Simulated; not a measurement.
# Eu2Cl8Mn3, r2SCAN: a self-consistent calculation at fixed positions

Program: an electronic-structure code (development build), plane waves with its own PAW datasets. The cell is a known structure type with other elements put in, at an estimated volume. It was generated, and needn't be a real material.

## Input

Lengths are in Å, energies in eV and positions fractional. Keys for the starting density, mixing and convergence are left out.

```yaml
crystal:
  lattice:
    - [7.645676, 0.0, 0.0]
    - [-3.822838, 6.621354, 0.0]
    - [-3.822838, 2.207118, 6.696188]
  atoms:
    - { symbol: Eu, position: [0.157, 0.843, 0.471] }
    - { symbol: Eu, position: [0.843, 0.157, 0.529] }
    - { symbol: Cl, position: [0.9039, 0.0961, 0.2156] }
    - { symbol: Cl, position: [0.9039, 0.5922, 0.2156] }
    - { symbol: Cl, position: [0.4078, 0.0961, 0.2156] }
    - { symbol: Cl, position: [0.0961, 0.9039, 0.7844] }
    - { symbol: Cl, position: [0.5922, 0.9039, 0.7844] }
    - { symbol: Cl, position: [0.0961, 0.4078, 0.7844] }
    - { symbol: Mn, position: [0.5, 0.0, 0.0] }
    - { symbol: Mn, position: [0.0, 0.5, 0.0] }
    - { symbol: Mn, position: [0.5, 0.5, 0.0] }
    - { symbol: Cl, position: [0.4072, 0.5928, 0.2216] }
    - { symbol: Cl, position: [0.5928, 0.4072, 0.7784] }
kpoints:
  mp_grid: { grid: [3, 3, 3], shift: [0.0, 0.0, 0.0] }
magnetization:
  spin_polarized: false
scf:
  occupations: { method: fermi_dirac }
hamiltonian:
  pseudopotentials: { kind: paw }
  xc: r2scan
basis:
  ecutwfc: 500
```

## Result

- Free energy: -37938.2366 eV per cell, -2918.3259 eV per atom (its zero depends on the PAW datasets)
- Energy extrapolated to zero smearing: -37937.9815 eV per cell
- Valence electrons: 135
- k-points at the start of the run: 14 (the crystal's symmetry wasn't imposed)
- Spin: not polarised

Electrons near each atom are the smooth valence density's integral over a sphere (radii in Å: Eu 1.40, Cl 1.28, Mn 1.40). The spheres may overlap, only waves up to 11 Å⁻¹ are summed, and the values aren't ionic charges.

| Atom | Electrons |
|---|---|
| Eu 1 | 14.71 |
| Eu 2 | 14.71 |
| Cl 3 | 6.25 |
| Cl 4 | 6.25 |
| Cl 5 | 6.25 |
| Cl 6 | 6.25 |
| Cl 7 | 6.25 |
| Cl 8 | 6.25 |
| Mn 9 | 13.97 |
| Mn 10 | 13.97 |
| Mn 11 | 13.97 |
| Cl 12 | 6.19 |
| Cl 13 | 6.19 |

Long-wave Fourier components of the smooth valence density, as its integral over the cell times exp(-iG·r), in electrons:

| h k l | d, Å | Re | Im |
|---|---|---|---|
| 0 0 1 | 6.696 | 22.6 | 0.00 |
| 0 1 0 | 6.289 | 1.83 | 0.00 |
| 1 0 0 | 6.289 | 1.83 | 0.00 |
| 1 -1 -1 | 6.289 | 1.83 | 0.00 |
| 0 1 1 | 5.528 | -23.9 | 0.00 |
| 1 0 -1 | 5.528 | -23.9 | 0.00 |
| 1 -1 0 | 5.528 | -23.9 | 0.00 |
| 0 1 -1 | 4.001 | -27.9 | 0.00 |
| 1 0 1 | 4.001 | -27.9 | 0.00 |
| 1 -1 -2 | 4.001 | -27.9 | 0.00 |
| 1 1 0 | 3.823 | 11.5 | 0.00 |
| 1 -2 -1 | 3.823 | 11.5 | 0.00 |
| 2 -1 -1 | 3.823 | 11.5 | 0.01 |
| 0 1 2 | 3.435 | -6.46 | -0.01 |

This state isn't known to be the ground state.
